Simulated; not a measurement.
# NC3H5, r2SCAN50: a self-consistent calculation at fixed positions

Program: an electronic-structure code (development build), plane waves with its own PAW datasets. The system is an isolated atom, molecule or cluster in a periodic box.

## Input

Lengths are in Å, energies in eV and positions fractional. Keys for the starting density, mixing and convergence are left out.

```yaml
crystal:
  lattice:
    - [15.501707, 0.0, 0.0]
    - [0.0, 13.9466, 0.0]
    - [0.0, 0.0, 13.765096]
  atoms:
    - { symbol: "N", position: [0.355886787, 0.486144339, 0.477763603] }
    - { symbol: C, position: [0.423666606, 0.502953663, 0.498270555] }
    - { symbol: C, position: [0.515673628, 0.5301517, 0.519701994] }
    - { symbol: C, position: [0.581813754, 0.456949899, 0.480886302] }
    - { symbol: H, position: [0.5325791, 0.538935004, 0.599214385] }
    - { symbol: H, position: [0.532253188, 0.604430292, 0.486690514] }
    - { symbol: H, position: [0.644113213, 0.481042574, 0.498103981] }
    - { symbol: H, position: [0.562544733, 0.395569708, 0.506222304] }
    - { symbol: H, position: [0.577912238, 0.463541671, 0.400785615] }
kpoints:
  mp_grid: { grid: [1, 1, 1], shift: [0, 0, 0] }
magnetization:
  spin_polarized: false
scf:
  occupations: { method: fermi_dirac }
hamiltonian:
  pseudopotentials: { kind: paw }
  xc: r2scan50
basis:
  ecutwfc: 500
```

## Result

- Free energy: -1217.7333 eV per cell, -135.3037 eV per atom (its zero depends on the PAW datasets)
- Valence electrons: 22
- k-points at the start of the run: 1
- Spin: not polarised

Electrons near each atom are the smooth valence density's integral over a sphere (radii in Å: N 1.02, C 1.06, H 0.66). The spheres may overlap, only waves up to 11 Å⁻¹ are summed, and the values aren't ionic charges.

| Atom | Electrons |
|---|---|
| N 1 | 5.39 |
| C 2 | 5.02 |
| C 3 | 4.52 |
| C 4 | 4.79 |
| H 5 | 0.83 |
| H 6 | 0.80 |
| H 7 | 0.93 |
| H 8 | 1.05 |
| H 9 | 0.86 |

Long-wave Fourier components of the smooth valence density, as its integral over the cell times exp(-iG·r), in electrons:

| h k l | d, Å | Re | Im |
|---|---|---|---|
| 1 0 0 | 15.502 | -18.0 | -1.62 |
| 0 1 0 | 13.947 | -20.8 | -0.83 |
| 0 0 1 | 13.765 | -21.0 | -0.84 |
| 1 1 0 | 10.368 | 17.4 | 2.19 |
| 1 -1 0 | 10.368 | 16.6 | 1.35 |
| 1 0 1 | 10.293 | 16.9 | 2.09 |
| 1 0 -1 | 10.293 | 17.4 | 1.24 |
| 0 1 1 | 9.797 | 19.4 | 1.61 |
| 0 1 -1 | 9.797 | 20.3 | 0.01 |
| 1 1 1 | 8.282 | -15.9 | -2.70 |
| 1 1 -1 | 8.282 | -17.2 | -1.73 |
| 1 -1 1 | 8.282 | -16.0 | -1.70 |
| 1 -1 -1 | 8.282 | -15.7 | -1.08 |
| 2 0 0 | 7.751 | 8.87 | 0.80 |

This state isn't known to be the ground state.
